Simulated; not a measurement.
# Rb2MnBr6, a composed functional: a self-consistent calculation at fixed positions

Program: an electronic-structure code (development build), plane waves with its own PAW datasets. The cell is disordered. It was generated, and needn't be a real material.

## Input

Lengths are in Å, energies in eV and positions fractional. Keys for the starting density, mixing and convergence are left out.

```yaml
crystal:
  lattice:
    - [6.733723, 1.175329, 0.338878]
    - [0.387172, 6.765363, -0.507942]
    - [-0.604674, -1.154282, 6.304994]
  atoms:
    - { symbol: Rb, position: [0.332926, 0.838006, 0.271923] }
    - { symbol: Rb, position: [0.844955, 0.191766, 0.62233] }
    - { symbol: Mn, position: [0.162236, 0.765506, 0.736685] }
    - { symbol: Br, position: [0.214658, 0.229763, 0.014835] }
    - { symbol: Br, position: [0.590256, 0.697655, 0.77322] }
    - { symbol: Br, position: [0.963314, 0.604432, 0.99326] }
    - { symbol: Br, position: [0.718209, 0.998777, 0.097424] }
    - { symbol: Br, position: [0.786643, 0.527749, 0.311659] }
    - { symbol: Br, position: [0.370704, 0.384472, 0.468965] }
kpoints:
  mp_grid: { grid: [3, 3, 3], shift: [0.0, 0.0, 0.0] }
magnetization:
  spin_polarized: false
scf:
  occupations: { method: tetrahedron }
  lower_state_search: "off"
hamiltonian:
  pseudopotentials: { kind: paw }
  xc: { exchange: slater, correlation: pbe }
basis:
  ecutwfc: 420
```

## Result

- Free energy: -25996.3162 eV per cell, -2888.4796 eV per atom (its zero depends on the PAW datasets)
- Valence electrons: 75
- k-points at the start of the run: 14
- Spin: not polarised

Electrons near each atom are the smooth valence density's integral over a sphere (radii in Å: Rb 1.40, Mn 1.40, Br 1.40). The spheres may overlap, only waves up to 11 Å⁻¹ are summed, and the values aren't ionic charges.

| Atom | Electrons |
|---|---|
| Rb 1 | 7.44 |
| Rb 2 | 7.44 |
| Mn 3 | 13.75 |
| Br 4 | 5.89 |
| Br 5 | 5.93 |
| Br 6 | 5.96 |
| Br 7 | 5.94 |
| Br 8 | 5.95 |
| Br 9 | 5.92 |

Long-wave Fourier components of the smooth valence density, as its integral over the cell times exp(-iG·r), in electrons:

| h k l | d, Å | Re | Im |
|---|---|---|---|
| 1 0 0 | 6.670 | 5.68 | -5.97 |
| 0 1 0 | 6.418 | -2.28 | 13.2 |
| 0 0 1 | 6.221 | 1.82 | 6.89 |
| 1 1 0 | 5.209 | 7.43 | -0.87 |
| 0 1 -1 | 5.148 | 12.4 | 4.25 |
| 1 0 -1 | 4.592 | -0.78 | -8.01 |
| 1 0 1 | 4.508 | 9.65 | 8.27 |
| 1 1 -1 | 4.498 | -8.54 | -12.0 |
| 1 -1 0 | 4.201 | -10.3 | -2.55 |
| 0 1 1 | 4.000 | -4.25 | 3.64 |
| 1 -1 1 | 3.753 | 1.33 | -4.14 |
| 1 1 1 | 3.628 | -17.4 | 13.7 |
| 2 0 0 | 3.335 | -13.9 | -0.84 |
| 1 -1 -1 | 3.262 | 0.36 | 3.43 |

This state isn't known to be the ground state.
